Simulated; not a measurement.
# Cl2N2Ti2, r2SCANh: a self-consistent calculation at fixed positions

Program: an electronic-structure code (development build), plane waves with its own PAW datasets. The cell is a known structure type with other elements put in, at an estimated volume. It was generated, and needn't be a real material.

## Input

Lengths are in Å, energies in eV and positions fractional. Keys for the starting density, mixing and convergence are left out.

```yaml
crystal:
  lattice:
    - [1.75704562, 3.04329147, 0.0]
    - [-1.75704562, 3.04329147, 0.0]
    - [0.0, -2.02886098, 8.99415229]
  atoms:
    - { symbol: Cl, position: [0.3868, 0.3868, 0.1604] }
    - { symbol: Cl, position: [0.6132, 0.6132, 0.8396] }
    - { symbol: "N", position: [0.2039, 0.2039, 0.6117] }
    - { symbol: "N", position: [0.7961, 0.7961, 0.3883] }
    - { symbol: Ti, position: [0.1194, 0.1194, 0.3582], spin: 1.0 }
    - { symbol: Ti, position: [0.8806, 0.8806, 0.6418], spin: 1.0 }
kpoints:
  mp_grid: { grid: [4, 4, 1], shift: [0, 0, 0] }
magnetization:
  spin_polarized: true
scf:
  occupations: { method: fermi_dirac }
hamiltonian:
  pseudopotentials: { kind: paw }
  xc: r2scanh
basis:
  ecutwfc: 500
```

## Result

The hybrid ran on the mesh above. Its free energy and density were then corrected to a 6×6×2 mesh, by adding the change that an r2SCAN run showed between the two meshes.

- Free energy: -7953.5011 eV per cell, -1325.5835 eV per atom (its zero depends on the PAW datasets)
- Valence electrons: 48
- k-points at the start of the run: 7
- Spin: collinear, with every site's spin moment under 0.01 μB

Electrons near each atom are the smooth valence density's integral over a sphere (radii in Å: Cl 1.28, N 1.02, Ti 1.40). The spheres may overlap, only waves up to 11 Å⁻¹ are summed, and the values aren't ionic charges.

| Atom | Electrons |
|---|---|
| Cl 1 | 6.22 |
| Cl 2 | 6.22 |
| N 3 | 4.93 |
| N 4 | 4.93 |
| Ti 5 | 11.01 |
| Ti 6 | 11.01 |

Long-wave Fourier components of the smooth valence density, as the integral over the cell of the density times exp(-iG·r), in electrons:

| h k l | d, Å | Re | Im |
|---|---|---|---|
| 0 0 1 | 8.994 | -14.3 | 0.00 |
| 0 0 2 | 4.497 | -6.79 | 0.00 |
| 1 1 -1 | 3.024 | 7.15 | 0.00 |
| 0 1 0 | 3.024 | 7.15 | 0.00 |
| 1 0 0 | 3.024 | 7.15 | 0.00 |
| 0 0 3 | 2.998 | 9.27 | 0.00 |
| 1 1 0 | 2.969 | -3.84 | 0.00 |
| 0 1 -1 | 2.969 | -3.84 | 0.00 |
| 1 0 -1 | 2.969 | -3.84 | 0.00 |
| 1 1 -2 | 2.774 | -16.6 | 0.00 |
| 0 1 1 | 2.774 | -16.6 | 0.00 |
| 1 0 1 | 2.774 | -16.6 | 0.00 |
| 0 1 -2 | 2.651 | 1.01 | 0.00 |
| 1 1 1 | 2.651 | 1.01 | 0.00 |

This state isn't known to be the ground state. A hybrid can settle in a wrong state on a partly filled d or f shell, so these values are doubtful.
